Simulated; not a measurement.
# Pr3Mg3Pt3, r2SCAN +U: a self-consistent calculation at fixed positions

Program: an electronic-structure code (development build), plane waves with its own PAW datasets. The cell matches entry 7222778 of the Crystallography Open Database, at 0.981 times its volume per atom.

## Input

Lengths are in Å, energies in eV and positions fractional. Keys for the starting density, mixing and convergence are left out.

```yaml
crystal:
  lattice:
    - [7.474058, 0.0, 0.0]
    - [-3.737029, 6.472728, 0.0]
    - [0.0, 0.0, 4.099536]
  atoms:
    - { symbol: Pr, position: [0.5862, 0.0, 0.0] }
    - { symbol: Pr, position: [0.4138, 0.4138, 0.0] }
    - { symbol: Pr, position: [0.0, 0.5862, 0.0] }
    - { symbol: Mg, position: [0.2391, 0.0, 0.5] }
    - { symbol: Mg, position: [0.7609, 0.7609, 0.5] }
    - { symbol: Mg, position: [0.0, 0.2391, 0.5] }
    - { symbol: Pt, position: [0.0, 0.0, 0.0] }
    - { symbol: Pt, position: [0.6667, 0.3333, 0.5] }
    - { symbol: Pt, position: [0.3333, 0.6667, 0.5] }
kpoints:
  mp_grid: { grid: [3, 3, 5], shift: [0.0, 0.0, 0.0] }
magnetization:
  spin_polarized: false
scf:
  occupations: { method: fermi_dirac }
hamiltonian:
  pseudopotentials: { kind: paw }
  xc: r2scan
  hubbard:
    projectors: all-electron-ortho-atomic
    sites: [{ species: Pt, l: d, u_eff: 6.57 }]
basis:
  ecutwfc: 500
```

## Result

- Free energy: -64233.2839 eV per cell, -7137.0315 eV per atom (its zero depends on the PAW datasets)
- Energy extrapolated to zero smearing: -64232.7603 eV per cell
- Valence electrons: 123
- k-points at the start of the run: 23 (the crystal's symmetry wasn't imposed)
- Spin: not polarised

Electrons near each atom are the smooth valence density's integral over a sphere (radii in Å: Pr 1.40, Mg 1.40, Pt 1.40). The spheres may overlap, only waves up to 11 Å⁻¹ are summed, and the values aren't ionic charges.

| Atom | Electrons |
|---|---|
| Pr 1 | 10.39 |
| Pr 2 | 10.39 |
| Pr 3 | 10.39 |
| Mg 4 | 9.08 |
| Mg 5 | 9.08 |
| Mg 6 | 9.08 |
| Pt 7 | 17.26 |
| Pt 8 | 17.24 |
| Pt 9 | 17.24 |

Eigenvalues of the Hubbard occupation matrices (for one spin):

- Pt 7 5d: 0.94 0.94 0.95 0.95 0.96
- Pt 8 5d: 0.92 0.93 0.93 0.94 0.94
- Pt 9 5d: 0.92 0.93 0.93 0.94 0.94

Long-wave Fourier components of the smooth valence density, as its integral over the cell times exp(-iG·r), in electrons:

| h k l | d, Å | Re | Im |
|---|---|---|---|
| 0 1 0 | 6.473 | 2.83 | 0.00 |
| 1 0 0 | 6.473 | 2.83 | 0.00 |
| 1 -1 0 | 6.473 | 2.81 | 0.00 |
| 0 0 1 | 4.099 | -14.2 | 0.00 |
| 1 1 0 | 3.737 | 23.5 | -0.62 |
| 1 -2 0 | 3.737 | 23.5 | -0.62 |
| 2 -1 0 | 3.737 | 23.5 | 0.62 |
| 0 1 1 | 3.463 | 11.6 | 0.00 |
| 0 1 -1 | 3.463 | 11.6 | 0.00 |
| 1 0 1 | 3.463 | 11.6 | 0.00 |
| 1 0 -1 | 3.463 | 11.6 | 0.00 |
| 1 -1 1 | 3.463 | 11.6 | -0.01 |
| 1 -1 -1 | 3.463 | 11.6 | 0.01 |
| 0 2 0 | 3.236 | 4.72 | 0.00 |

This state isn't known to be the ground state.
